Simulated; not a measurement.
# LuFe2O4, BLYP with spin-orbit coupling: a self-consistent calculation at fixed positions

Program: an electronic-structure code (development build), plane waves with its own PAW datasets. The cell matches entry 9007824 of the Crystallography Open Database, at 0.977 times its volume per atom.

## Input

Lengths are in Å, energies in eV and positions fractional. Keys for the starting density, mixing and convergence are left out.

```yaml
crystal:
  lattice:
    - [3.413711, 0.0, 0.0]
    - [-1.706856, 2.956364, 0.0]
    - [0.0, -1.970906, 8.360814]
  atoms:
    - { symbol: Lu, position: [0.0, 0.0, 0.0] }
    - { symbol: Fe, position: [0.21518, 0.43036, 0.64554], spin: 4, spin_axis: [0.0, -0.22944, 0.97332] }
    - { symbol: Fe, position: [0.78482, 0.56964, 0.35446], spin: -4, spin_axis: [0.0, -0.22944, 0.97332] }
    - { symbol: O, position: [0.1281, 0.2562, 0.3843] }
    - { symbol: O, position: [0.8719, 0.7438, 0.6157] }
    - { symbol: O, position: [0.2926, 0.5852, 0.8778] }
    - { symbol: O, position: [0.7074, 0.4148, 0.1222] }
kpoints:
  mp_grid: { grid: [6, 6, 2], shift: [0.0, 0.0, 0.0] }
magnetization:
  noncollinear: true
  spin_orbit: true
scf:
  occupations: { method: gaussian, width: 0.0243 }
hamiltonian:
  pseudopotentials: { kind: paw_fr }
  xc: blyp
basis:
  ecutwfc: 420
```

## Result

- Free energy: -26032.1448 eV per cell, -3718.8778 eV per atom (its zero depends on the PAW datasets)
- Energy extrapolated to zero smearing: -26032.1441 eV per cell
- Valence electrons: 81
- k-points at the start of the run: 42
- Spin: spinor wavefunctions
- Total spin moment of the cell: about (0.0, 0.0, 0.0) μB

Electrons near each atom are the smooth valence density's integral over a sphere (radii in Å: Lu 1.40, Fe 1.40, O 0.95). The spheres may overlap, only waves up to 11 Å⁻¹ are summed, and the values aren't ionic charges. The spin moments are the program's own, under a smooth weight round each atom that overlaps its neighbours', so an atom can show some of a neighbour's spin and they needn't add up to the total.

| Atom | Electrons | Spin moment (x, y, z), μB |
|---|---|---|
| Lu 1 | 23.15 | 0.00, 0.00, 0.00 |
| Fe 2 | 15.80 | 0.00, -0.05, 3.58 |
| Fe 3 | 15.80 | 0.00, 0.05, -3.58 |
| O 4 | 5.72 | 0.00, 0.01, -0.58 |
| O 5 | 5.72 | 0.00, -0.01, 0.58 |
| O 6 | 5.80 | 0.00, 0.00, 0.27 |
| O 7 | 5.80 | 0.00, 0.00, -0.27 |

Long-wave Fourier components of the smooth valence density, as its integral over the cell times exp(-iG·r), in electrons:

| h k l | d, Å | Re | Im |
|---|---|---|---|
| 0 0 1 | 8.361 | 4.72 | 0.00 |
| 0 0 2 | 4.180 | 15.0 | 0.00 |
| 0 1 -1 | 2.936 | 25.6 | 0.00 |
| 1 0 0 | 2.936 | 25.6 | 0.00 |
| 1 -1 0 | 2.936 | 25.6 | 0.00 |
| 0 1 0 | 2.877 | -11.2 | 0.00 |
| 1 0 -1 | 2.877 | -11.2 | 0.00 |
| 1 -1 1 | 2.877 | -11.2 | 0.00 |
| 0 0 3 | 2.787 | 35.7 | 0.00 |
| 0 1 -2 | 2.674 | 25.3 | 0.00 |
| 1 0 1 | 2.674 | 25.3 | 0.00 |
| 1 -1 -1 | 2.674 | 25.3 | 0.00 |
| 0 1 1 | 2.547 | 20.7 | 0.00 |
| 1 0 -2 | 2.547 | 20.7 | 0.00 |

This state isn't known to be the ground state.
